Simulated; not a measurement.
# Ir2Au3S4, a composed functional: a self-consistent calculation at fixed positions

Program: an electronic-structure code (development build), plane waves with its own PAW datasets. The cell is a crystal's, with a point defect. It was generated, and needn't be a real material.

## Input

Lengths are in Å, energies in eV and positions fractional. Keys for the starting density, mixing and convergence are left out.

```yaml
crystal:
  lattice:
    - [-0.010653, 5.924792, -0.012599]
    - [5.964977, -0.010653, 0.025802]
    - [2.951344, 2.969675, -5.934776]
  atoms:
    - { symbol: Ir, position: [0.383905, 0.570303, 0.755205] }
    - { symbol: Ir, position: [0.603403, 0.36397, 0.201226] }
    - { symbol: Au, position: [0.002222, 0.483195, 0.499431] }
    - { symbol: Au, position: [0.973976, 0.945667, 0.516849] }
    - { symbol: Au, position: [0.001117, 0.99699, 0.986754] }
    - { symbol: S, position: [0.141567, 0.365934, 0.283047] }
    - { symbol: S, position: [0.401686, 0.150107, 0.704697] }
    - { symbol: S, position: [0.858453, 0.620127, 0.773755] }
    - { symbol: S, position: [0.62909, 0.850894, 0.26818] }
kpoints:
  mp_grid: { grid: [4, 4, 3], shift: [0.5, 0.0, 0.0] }
magnetization:
  spin_polarized: false
scf:
  occupations: { method: fermi_dirac }
  lower_state_search: "off"
hamiltonian:
  pseudopotentials: { kind: paw }
  xc: { exchange: rpbe, correlation: pbe }
basis:
  ecutwfc: 420
```

## Result

- Free energy: -66999.4243 eV per cell, -7444.3805 eV per atom (its zero depends on the PAW datasets)
- Energy extrapolated to zero smearing: -66999.3003 eV per cell
- Valence electrons: 115
- k-points at the start of the run: 24
- Spin: not polarised

Electrons near each atom are the smooth valence density's integral over a sphere (radii in Å: Ir 1.40, Au 1.40, S 1.32). The spheres may overlap, only waves up to 11 Å⁻¹ are summed, and the values aren't ionic charges.

| Atom | Electrons |
|---|---|
| Ir 1 | 15.35 |
| Ir 2 | 15.43 |
| Au 3 | 18.51 |
| Au 4 | 18.36 |
| Au 5 | 18.04 |
| S 6 | 6.40 |
| S 7 | 5.20 |
| S 8 | 6.12 |
| S 9 | 5.29 |

Long-wave Fourier components of the smooth valence density, as its integral over the cell times exp(-iG·r), in electrons:

| h k l | d, Å | Re | Im |
|---|---|---|---|
| 0 0 1 | 5.941 | -13.8 | 3.62 |
| 0 1 0 | 5.349 | -7.68 | -0.93 |
| 0 1 1 | 5.312 | -3.06 | -5.92 |
| 1 0 1 | 5.311 | -2.15 | 4.15 |
| 1 0 0 | 5.293 | 24.9 | 2.04 |
| 1 -1 0 | 4.211 | 21.9 | -2.30 |
| 1 1 1 | 4.196 | 19.3 | -1.75 |
| 1 -1 1 | 3.450 | 4.96 | 2.09 |
| 1 1 0 | 3.432 | 20.7 | 11.1 |
| 1 1 2 | 3.422 | 5.84 | -7.37 |
| 1 -1 -1 | 3.421 | 21.7 | -8.49 |
| 0 1 -1 | 3.313 | 22.5 | -2.91 |
| 1 0 2 | 3.299 | 56.2 | 8.99 |
| 0 1 2 | 3.287 | 22.0 | 5.74 |

This state isn't known to be the ground state.
